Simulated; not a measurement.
# YS2Pb3, r2SCAN: a self-consistent calculation at fixed positions

Program: an electronic-structure code (development build), plane waves with its own PAW datasets. The cell is a known structure type with other elements put in, then strained and with its atoms displaced. It was generated, and needn't be a real material.

## Input

Lengths are in Å, energies in eV and positions fractional. Keys for the starting density, mixing and convergence are left out.

```yaml
crystal:
  lattice:
    - [7.206576, 0.293102, 0.093086]
    - [-3.349453, 5.809727, -0.184061]
    - [0.051426, -0.087725, 3.904805]
  atoms:
    - { symbol: "Y", position: [0.007535, 0.978791, 0.968111] }
    - { symbol: S, position: [0.330939, 0.667843, 0.027831] }
    - { symbol: S, position: [0.661086, 0.320543, 0.932947] }
    - { symbol: Pb, position: [0.477485, 0.979225, 0.46276] }
    - { symbol: Pb, position: [0.474617, 0.505028, 0.565903] }
    - { symbol: Pb, position: [0.990294, 0.504943, 0.445106] }
kpoints:
  mp_grid: { grid: [3, 3, 5], shift: [0.0, 0.0, 0.0] }
magnetization:
  spin_polarized: false
scf:
  occupations: { method: tetrahedron }
  lower_state_search: "off"
hamiltonian:
  pseudopotentials: { kind: paw }
  xc: r2scan
basis:
  ecutwfc: 500
```

## Result

- Free energy: -41433.7042 eV per cell, -6905.6174 eV per atom (its zero depends on the PAW datasets)
- Valence electrons: 65
- k-points at the start of the run: 23
- Spin: not polarised

Electrons near each atom are the smooth valence density's integral over a sphere (radii in Å: Y 1.40, S 1.32, Pb 1.40). The spheres may overlap, only waves up to 11 Å⁻¹ are summed, and the values aren't ionic charges.

| Atom | Electrons |
|---|---|
| Y 1 | 8.59 |
| S 2 | 5.54 |
| S 3 | 5.35 |
| Pb 4 | 12.09 |
| Pb 5 | 12.08 |
| Pb 6 | 11.99 |

Long-wave Fourier components of the smooth valence density, as its integral over the cell times exp(-iG·r), in electrons:

| h k l | d, Å | Re | Im |
|---|---|---|---|
| 1 0 0 | 6.390 | -7.92 | -3.35 |
| 0 1 0 | 5.936 | -7.71 | 3.18 |
| 1 -1 0 | 5.930 | -8.50 | -0.51 |
| 0 0 1 | 3.901 | -13.4 | 0.56 |
| 1 1 0 | 3.597 | 4.37 | -0.56 |
| 2 -1 0 | 3.593 | 4.52 | -4.37 |
| 1 -2 0 | 3.349 | 3.51 | -1.96 |
| 0 1 -1 | 3.333 | 8.28 | 0.88 |
| 1 -1 1 | 3.332 | 11.4 | 7.20 |
| 1 0 1 | 3.330 | 8.97 | -2.13 |
| 1 0 -1 | 3.329 | 11.1 | 4.79 |
| 2 0 0 | 3.195 | 25.8 | 4.93 |
| 0 1 1 | 3.191 | 11.2 | -2.17 |
| 1 -1 -1 | 3.190 | 9.31 | -9.61 |

This state isn't known to be the ground state.
